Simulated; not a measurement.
# F8Ba2Cu2, PBE: a self-consistent calculation at fixed positions

Program: an electronic-structure code (development build), plane waves with its own PAW datasets. The cell is strained, with displaced atoms. It was generated, and needn't be a real material.

## Input

Lengths are in Å, energies in eV and positions fractional. Keys for the starting density, mixing and convergence are left out.

```yaml
crystal:
  lattice:
    - [4.321908, -0.003871, -0.008345]
    - [2.166995, -7.128116, -0.133486]
    - [0.010349, -0.102751, -5.587681]
  atoms:
    - { symbol: F, position: [0.945594, 0.128903, 0.936435] }
    - { symbol: F, position: [0.095592, 0.86792, 0.449993] }
    - { symbol: F, position: [0.493574, 0.037745, 0.648269] }
    - { symbol: F, position: [0.520835, 0.95999, 0.168769] }
    - { symbol: F, position: [0.30645, 0.392517, 0.747925] }
    - { symbol: F, position: [0.654006, 0.598204, 0.246497] }
    - { symbol: F, position: [0.31132, 0.326625, 0.211979] }
    - { symbol: F, position: [0.636703, 0.663952, 0.759114] }
    - { symbol: Ba, position: [0.114949, 0.729914, 0.996287] }
    - { symbol: Ba, position: [0.87903, 0.277579, 0.486061] }
    - { symbol: Cu, position: [0.38383, 0.178712, 0.960641] }
    - { symbol: Cu, position: [0.60545, 0.823373, 0.48957] }
kpoints:
  mp_grid: { grid: [4, 3, 3], shift: [0.0, 0.0, 0.0] }
magnetization:
  spin_polarized: false
scf:
  occupations: { method: cold, width: 0.0516 }
  lower_state_search: "off"
hamiltonian:
  pseudopotentials: { kind: paw }
  xc: pbe
basis:
  ecutwfc: 420
```

## Result

- Free energy: -31625.5220 eV per cell, -2635.4602 eV per atom (its zero depends on the PAW datasets)
- Energy extrapolated to zero smearing: -31625.5193 eV per cell
- Valence electrons: 114
- k-points at the start of the run: 19
- Spin: not polarised

Electrons near each atom are the smooth valence density's integral over a sphere (radii in Å: F 0.96, Ba 1.40, Cu 1.40). The spheres may overlap, only waves up to 11 Å⁻¹ are summed, and the values aren't ionic charges.

| Atom | Electrons |
|---|---|
| F 1 | 6.69 |
| F 2 | 6.68 |
| F 3 | 6.75 |
| F 4 | 6.71 |
| F 5 | 6.71 |
| F 6 | 6.70 |
| F 7 | 6.76 |
| F 8 | 6.74 |
| Ba 9 | 7.35 |
| Ba 10 | 7.34 |
| Cu 11 | 19.29 |
| Cu 12 | 19.10 |

Long-wave Fourier components of the smooth valence density, as the integral over the cell of the density times exp(-iG·r), in electrons:

| h k l | d, Å | Re | Im |
|---|---|---|---|
| 0 1 0 | 7.123 | 18.2 | -0.35 |
| 0 0 1 | 5.585 | 0.65 | 2.87 |
| 0 1 1 | 4.475 | 4.74 | -24.4 |
| 0 1 -1 | 4.319 | -8.27 | -26.6 |
| 1 1 0 | 4.138 | -31.9 | -3.28 |
| 1 0 0 | 4.134 | -30.2 | -3.29 |
| 0 2 0 | 3.561 | -20.9 | 0.61 |
| 1 1 1 | 3.347 | -4.74 | 12.9 |
| 1 0 -1 | 3.334 | -1.61 | -18.4 |
| 1 0 1 | 3.312 | 4.50 | -21.3 |
| 1 1 -1 | 3.302 | 2.90 | 16.4 |
| 1 2 0 | 3.199 | 5.28 | 4.04 |
| 1 -1 0 | 3.194 | 15.1 | 2.65 |
| 0 2 1 | 3.054 | 9.21 | -33.5 |

This state isn't known to be the ground state.
